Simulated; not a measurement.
# CuCoP2O7, a composed functional: a self-consistent calculation at fixed positions

Program: an electronic-structure code (development build), plane waves with its own PAW datasets. The cell is a crystal's, with a point defect. It was generated, and needn't be a real material.

## Input

Lengths are in Å, energies in eV and positions fractional. Keys for the starting density, mixing and convergence are left out.

```yaml
crystal:
  lattice:
    - [1.674341, -4.242799, -0.035833]
    - [2.440258, 2.108939, 4.126917]
    - [-2.525722, -2.081521, 4.181017]
  atoms:
    - { symbol: Cu, position: [0.697908, 0.914285, 0.527324] }
    - { symbol: Co, position: [0.754708, 0.270201, 0.906387] }
    - { symbol: P, position: [0.301785, 0.420624, 0.431308] }
    - { symbol: O, position: [0.134668, 0.824197, 0.006467] }
    - { symbol: O, position: [0.003856, 0.251558, 0.579876] }
    - { symbol: O, position: [0.491596, 0.278745, 0.263282] }
    - { symbol: O, position: [0.503407, 0.532002, 0.581619] }
    - { symbol: O, position: [0.200121, 0.502269, 0.151896] }
    - { symbol: P, position: [0.458441, 0.989828, 0.854757] }
    - { symbol: O, position: [0.971961, 0.665228, 0.877704] }
    - { symbol: O, position: [0.953735, 0.97143, 0.141783] }
kpoints:
  mp_grid: { grid: [4, 4, 4], shift: [0.5, 0.5, 0.0] }
magnetization:
  spin_polarized: false
scf:
  occupations: { method: fermi_dirac, width: 0.0916 }
  lower_state_search: "off"
hamiltonian:
  pseudopotentials: { kind: paw }
  xc: { exchange: { pbe: 0.62, rpbe: 0.38 }, correlation: lda }
basis:
  ecutwfc: 420
```

## Result

- Free energy: -17373.7023 eV per cell, -1579.4275 eV per atom (its zero depends on the PAW datasets)
- Energy extrapolated to zero smearing: -17373.6165 eV per cell
- Valence electrons: 88
- k-points at the start of the run: 32
- Spin: not polarised

Electrons near each atom are the smooth valence density's integral over a sphere (radii in Å: Cu 1.40, Co 1.39, P 1.39, O 0.95). The spheres may overlap, only waves up to 11 Å⁻¹ are summed, and the values aren't ionic charges.

| Atom | Electrons |
|---|---|
| Cu 1 | 18.87 |
| Co 2 | 17.15 |
| P 3 | 10.52 |
| O 4 | 6.18 |
| O 5 | 6.10 |
| O 6 | 5.86 |
| O 7 | 6.01 |
| O 8 | 5.78 |
| P 9 | 6.78 |
| O 10 | 5.78 |
| O 11 | 5.67 |

Long-wave Fourier components of the smooth valence density, as its integral over the cell times exp(-iG·r), in electrons:

| h k l | d, Å | Re | Im |
|---|---|---|---|
| 0 0 1 | 4.994 | 0.45 | 7.33 |
| 0 1 0 | 4.900 | 6.30 | -6.91 |
| 1 0 0 | 4.322 | 0.91 | 20.1 |
| 0 1 1 | 4.153 | -5.96 | -5.03 |
| 1 -1 0 | 3.778 | -5.19 | 12.6 |
| 1 0 1 | 3.760 | 0.87 | -5.41 |
| 0 1 -1 | 3.078 | -7.53 | -7.27 |
| 1 -1 -1 | 3.025 | -18.7 | -14.0 |
| 1 -1 1 | 3.001 | -21.7 | -34.8 |
| 1 1 1 | 2.965 | 30.3 | 0.37 |
| 1 0 -1 | 2.929 | 26.6 | -7.15 |
| 1 1 0 | 2.883 | 7.67 | 17.7 |
| 0 1 2 | 2.544 | 19.0 | 3.24 |
| 0 2 1 | 2.507 | -11.4 | -15.8 |

This state isn't known to be the ground state.
